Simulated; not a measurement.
# In2Co3S2, PBE: a self-consistent calculation at fixed positions

Program: an electronic-structure code (development build), plane waves with its own PAW datasets. The cell matches entry 7221270 of the Crystallography Open Database, at 0.980 times its volume per atom.

## Input

Lengths are in Å, energies in eV and positions fractional. Keys for the starting density, mixing and convergence are left out.

```yaml
crystal:
  lattice:
    - [0.0, -3.018046, 4.334953]
    - [2.556367, -1.604229, -4.334953]
    - [2.900671, 1.604229, 4.334953]
  atoms:
    - { symbol: In, position: [0.0, 0.0, 0.0] }
    - { symbol: Co, position: [0.0, 0.5, 0.5] }
    - { symbol: Co, position: [0.5, 0.0, 0.5] }
    - { symbol: Co, position: [0.0, 0.0, 0.5] }
    - { symbol: S, position: [0.721, 0.279, 0.837] }
    - { symbol: S, position: [0.279, 0.721, 0.163] }
    - { symbol: In, position: [0.5, 0.5, 0.5] }
kpoints:
  mp_grid: { grid: [4, 4, 4], shift: [0.0, 0.0, 0.5] }
magnetization:
  spin_polarized: false
scf:
  occupations: { method: fermi_dirac }
  lower_state_search: "off"
hamiltonian:
  pseudopotentials: { kind: paw }
  xc: pbe
basis:
  ecutwfc: 420
```

## Result

- Free energy: -28380.5782 eV per cell, -4054.3683 eV per atom (its zero depends on the PAW datasets)
- Energy extrapolated to zero smearing: -28380.4919 eV per cell
- Valence electrons: 89
- k-points at the start of the run: 10
- Spin: not polarised

Electrons near each atom are the smooth valence density's integral over a sphere (radii in Å: In 1.40, Co 1.39, S 1.32). The spheres may overlap, only waves up to 11 Å⁻¹ are summed, and the values aren't ionic charges.

| Atom | Electrons |
|---|---|
| In 1 | 11.43 |
| Co 2 | 17.21 |
| Co 3 | 17.21 |
| Co 4 | 17.21 |
| S 5 | 5.63 |
| S 6 | 5.63 |
| In 7 | 11.59 |

Long-wave Fourier components of the smooth valence density, as its integral over the cell times exp(-iG·r), in electrons:

| h k l | d, Å | Re | Im |
|---|---|---|---|
| 0 0 1 | 4.525 | -40.0 | 0.00 |
| 1 0 0 | 4.335 | 13.1 | 0.00 |
| 1 -1 1 | 4.335 | 13.1 | 0.00 |
| 0 1 0 | 4.335 | 13.1 | 0.00 |
| 0 1 -1 | 3.793 | -2.61 | 0.00 |
| 1 0 1 | 3.793 | -2.61 | 0.00 |
| 1 -1 0 | 3.793 | -2.61 | 0.00 |
| 0 1 1 | 2.726 | 5.00 | 0.00 |
| 1 0 -1 | 2.726 | 5.00 | 0.00 |
| 1 -1 2 | 2.726 | 5.00 | 0.00 |
| 1 1 0 | 2.641 | 5.58 | 0.00 |
| 2 -1 1 | 2.641 | 5.58 | 0.00 |
| 1 -2 1 | 2.641 | 5.58 | 0.00 |
| 0 1 -2 | 2.335 | 8.37 | 0.00 |

This state isn't known to be the ground state.
